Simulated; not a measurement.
# Pd3S8P2, a composed functional +U: a self-consistent calculation at fixed positions

Program: an electronic-structure code (development build), plane waves with its own PAW datasets. The cell is strained, with displaced atoms. It was generated, and needn't be a real material.

## Input

Lengths are in Å, energies in eV and positions fractional. Keys for the starting density, mixing and convergence are left out.

```yaml
crystal:
  lattice:
    - [6.608434, -0.015701, 0.071276]
    - [-3.317815, 5.619183, 0.04059]
    - [0.075478, 0.09321, 7.160285]
  atoms:
    - { symbol: Pd, position: [0.485611, 0.986211, 0.005432] }
    - { symbol: Pd, position: [0.013556, 0.512066, 0.996676] }
    - { symbol: Pd, position: [0.491453, 0.499283, 0.997054] }
    - { symbol: S, position: [0.177973, 0.846878, 0.178106] }
    - { symbol: S, position: [0.180377, 0.337129, 0.179746] }
    - { symbol: S, position: [0.65043, 0.839855, 0.182064] }
    - { symbol: S, position: [0.838544, 0.178411, 0.830102] }
    - { symbol: S, position: [0.367772, 0.182669, 0.815407] }
    - { symbol: S, position: [0.834713, 0.65427, 0.839099] }
    - { symbol: P, position: [0.314736, 0.662864, 0.296677] }
    - { symbol: P, position: [0.667029, 0.333975, 0.698903] }
    - { symbol: S, position: [0.330061, 0.665073, 0.583886] }
    - { symbol: S, position: [0.668187, 0.332936, 0.41144] }
kpoints:
  mp_grid: { grid: [3, 3, 3], shift: [0.0, 0.5, 0.5] }
magnetization:
  spin_polarized: false
scf:
  occupations: { method: fermi_dirac, width: 0.0111 }
  lower_state_search: "off"
hamiltonian:
  pseudopotentials: { kind: paw }
  xc: { exchange: { b88: 0.34, rpbe: 0.66 }, correlation: lyp }
  hubbard:
    projectors: all-electron-ortho-atomic
    sites: [{ species: Pd, l: d, u_eff: 0.79 }]
basis:
  ecutwfc: 420
```

## Result

- Free energy: -29713.8276 eV per cell, -2285.6790 eV per atom (its zero depends on the PAW datasets)
- Energy extrapolated to zero smearing: -29713.8276 eV per cell
- Valence electrons: 112
- k-points at the start of the run: 14
- Spin: not polarised

Electrons near each atom are the smooth valence density's integral over a sphere (radii in Å: Pd 1.40, S 1.32, P 1.39). The spheres may overlap, only waves up to 11 Å⁻¹ are summed, and the values aren't ionic charges.

| Atom | Electrons |
|---|---|
| Pd 1 | 17.99 |
| Pd 2 | 17.82 |
| Pd 3 | 17.88 |
| S 4 | 5.84 |
| S 5 | 5.75 |
| S 6 | 5.70 |
| S 7 | 5.63 |
| S 8 | 5.95 |
| S 9 | 5.79 |
| P 10 | 5.71 |
| P 11 | 5.84 |
| S 12 | 5.36 |
| S 13 | 5.34 |

Eigenvalues of the Hubbard occupation matrices (for one spin):

- Pd 1 4d: 0.68 0.96 0.97 0.98 0.98
- Pd 2 4d: 0.68 0.97 0.97 0.98 0.98
- Pd 3 4d: 0.68 0.97 0.97 0.98 0.98

Long-wave Fourier components of the smooth valence density, as its integral over the cell times exp(-iG·r), in electrons:

| h k l | d, Å | Re | Im |
|---|---|---|---|
| 0 0 1 | 7.157 | 51.6 | -0.43 |
| 1 -1 0 | 5.706 | -21.2 | 0.28 |
| 1 0 0 | 5.680 | -20.7 | -3.92 |
| 0 1 0 | 5.610 | -20.2 | 1.59 |
| 1 0 1 | 4.520 | -17.0 | -2.25 |
| 0 1 1 | 4.473 | -0.91 | 0.27 |
| 1 -1 1 | 4.473 | -0.91 | 0.68 |
| 1 -1 -1 | 4.451 | -16.7 | 0.34 |
| 1 0 -1 | 4.382 | -0.70 | -3.19 |
| 0 1 -1 | 4.359 | -16.6 | 4.20 |
| 0 0 2 | 3.579 | 27.1 | 0.66 |
| 2 -1 0 | 3.304 | -8.19 | 1.21 |
| 1 -2 0 | 3.262 | -8.39 | 1.88 |
| 1 1 0 | 3.247 | -7.95 | 0.96 |

This state isn't known to be the ground state.
